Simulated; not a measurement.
# Si2LuRh2, PBE: a self-consistent calculation at fixed positions

Program: an electronic-structure code (development build), plane waves with its own PAW datasets. The cell is strained, with displaced atoms. It was generated, and needn't be a real material.

## Input

Lengths are in Å, energies in eV and positions fractional. Keys for the starting density, mixing and convergence are left out.

```yaml
crystal:
  lattice:
    - [0.043759, 3.891128, 0.061494]
    - [4.06245, 0.043759, 0.089321]
    - [1.943488, 1.891978, -4.735622]
  atoms:
    - { symbol: Si, position: [0.377043, 0.32883, 0.29806] }
    - { symbol: Si, position: [0.635671, 0.660977, 0.738565] }
    - { symbol: Lu, position: [0.930244, 0.917086, 0.04131] }
    - { symbol: Rh, position: [0.767784, 0.278466, 0.522334] }
    - { symbol: Rh, position: [0.255096, 0.800438, 0.554174] }
kpoints:
  mp_grid: { grid: [5, 5, 4], shift: [0.0, 0.5, 0.5] }
magnetization:
  spin_polarized: false
scf:
  occupations: { method: fermi_dirac }
  lower_state_search: "off"
hamiltonian:
  pseudopotentials: { kind: paw }
  xc: pbe
basis:
  ecutwfc: 420
```

## Result

- Free energy: -28812.3933 eV per cell, -5762.4787 eV per atom (its zero depends on the PAW datasets)
- Energy extrapolated to zero smearing: -28812.3566 eV per cell
- Valence electrons: 67
- k-points at the start of the run: 50
- Spin: not polarised

Electrons near each atom are the smooth valence density's integral over a sphere (radii in Å: Si 1.40, Lu 1.40, Rh 1.40). The spheres may overlap, only waves up to 11 Å⁻¹ are summed, and the values aren't ionic charges.

| Atom | Electrons |
|---|---|
| Si 1 | 4.47 |
| Si 2 | 4.76 |
| Lu 3 | 22.99 |
| Rh 4 | 16.98 |
| Rh 5 | 17.16 |

Long-wave Fourier components of the smooth valence density, as its integral over the cell times exp(-iG·r), in electrons:

| h k l | d, Å | Re | Im |
|---|---|---|---|
| 0 0 1 | 4.806 | -7.66 | 1.35 |
| 0 1 0 | 3.800 | 16.6 | 9.21 |
| 0 1 1 | 3.681 | 12.1 | 7.18 |
| 1 0 0 | 3.644 | 15.8 | 8.13 |
| 1 0 1 | 3.567 | 18.0 | 3.23 |
| 1 1 1 | 2.838 | -2.67 | 21.4 |
| 1 -1 0 | 2.779 | -1.68 | -5.01 |
| 0 1 -1 | 2.571 | 12.8 | 11.1 |
| 1 0 -1 | 2.511 | 10.2 | 9.49 |
| 1 1 0 | 2.503 | 25.4 | 6.73 |
| 0 1 2 | 2.462 | 19.4 | -3.25 |
| 1 0 2 | 2.436 | 13.3 | 0.04 |
| 1 -1 1 | 2.414 | 30.8 | -5.97 |
| 0 0 2 | 2.403 | 26.7 | -14.8 |

This state isn't known to be the ground state.
